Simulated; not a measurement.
# Sr2CrO2Br2, PBE with spin-orbit coupling: a self-consistent calculation at fixed positions

Program: an electronic-structure code (development build), plane waves with its own PAW datasets. The cell is a known structure type with other elements put in, at an estimated volume. It was generated, and needn't be a real material.

## Input

Lengths are in Å, energies in eV and positions fractional. Keys for the starting density, mixing and convergence are left out.

```yaml
crystal:
  lattice:
    - [0.0, 3.9454622, 0.0]
    - [3.9454622, 0.0, 0.0]
    - [1.97273159, 1.97273159, -8.47023823]
  atoms:
    - { symbol: Sr, position: [0.395, 0.395, 0.21] }
    - { symbol: Sr, position: [0.605, 0.605, 0.79] }
    - { symbol: Cr, position: [0.0, 0.0, 0.0], spin: 3, spin_axis: [0.22121, 0.22121, -0.94981] }
    - { symbol: O, position: [0.5, 0.0, 0.0] }
    - { symbol: O, position: [0.0, 0.5, 0.0] }
    - { symbol: Br, position: [0.147, 0.147, 0.706] }
    - { symbol: Br, position: [0.853, 0.853, 0.294] }
kpoints:
  mp_grid: { grid: [5, 5, 2], shift: [0.5, 0.5, 0.5] }
magnetization:
  noncollinear: true
  spin_orbit: true
scf:
  occupations: { method: fermi_dirac, width: 0.0451 }
hamiltonian:
  pseudopotentials: { kind: paw_fr }
  xc: pbe
basis:
  ecutwfc: 420
```

## Result

- Free energy: -17177.1038 eV per cell, -2453.8720 eV per atom (its zero depends on the PAW datasets)
- Energy extrapolated to zero smearing: -17177.0995 eV per cell
- Valence electrons: 60
- k-points at the start of the run: 15
- Spin: spinor wavefunctions
- Total spin moment of the cell: about (0.1, 0.1, -4.0) μB

Electrons near each atom are the smooth valence density's integral over a sphere (radii in Å: Sr 1.40, Cr 1.40, O 0.95, Br 1.40). The spheres may overlap, only waves up to 11 Å⁻¹ are summed, and the values aren't ionic charges. The spin moments are the program's own, under a smooth weight round each atom that overlaps its neighbours', so an atom can show some of a neighbour's spin and they needn't add up to the total.

| Atom | Electrons | Spin moment (x, y, z), μB |
|---|---|---|
| Sr 1 | 8.17 | 0.00, 0.00, -0.03 |
| Sr 2 | 8.17 | 0.00, 0.00, -0.03 |
| Cr 3 | 14.10 | 0.06, 0.06, -2.98 |
| O 4 | 5.73 | 0.01, 0.01, -0.35 |
| O 5 | 5.73 | 0.01, 0.01, -0.35 |
| Br 6 | 6.32 | 0.00, 0.00, -0.07 |
| Br 7 | 6.32 | 0.00, 0.00, -0.07 |

Long-wave Fourier components of the smooth valence density, as its integral over the cell times exp(-iG·r), in electrons:

| h k l | d, Å | Re | Im |
|---|---|---|---|
| 0 0 1 | 8.470 | 25.9 | 0.00 |
| 0 0 2 | 4.235 | 2.90 | 0.00 |
| 0 1 1 | 3.843 | 6.26 | 0.00 |
| 1 0 1 | 3.843 | 6.26 | 0.00 |
| 0 1 0 | 3.843 | 6.26 | 0.00 |
| 1 0 0 | 3.843 | 6.26 | 0.00 |
| 0 1 2 | 3.234 | 7.66 | 0.00 |
| 1 0 2 | 3.234 | 7.66 | 0.00 |
| 0 1 -1 | 3.234 | 7.66 | 0.00 |
| 1 0 -1 | 3.234 | 7.66 | 0.00 |
| 0 0 3 | 2.823 | 15.5 | 0.00 |
| 1 -1 0 | 2.790 | 13.8 | 0.00 |
| 1 1 1 | 2.790 | 13.8 | 0.00 |
| 1 1 2 | 2.650 | 1.12 | 0.00 |

This state isn't known to be the ground state.
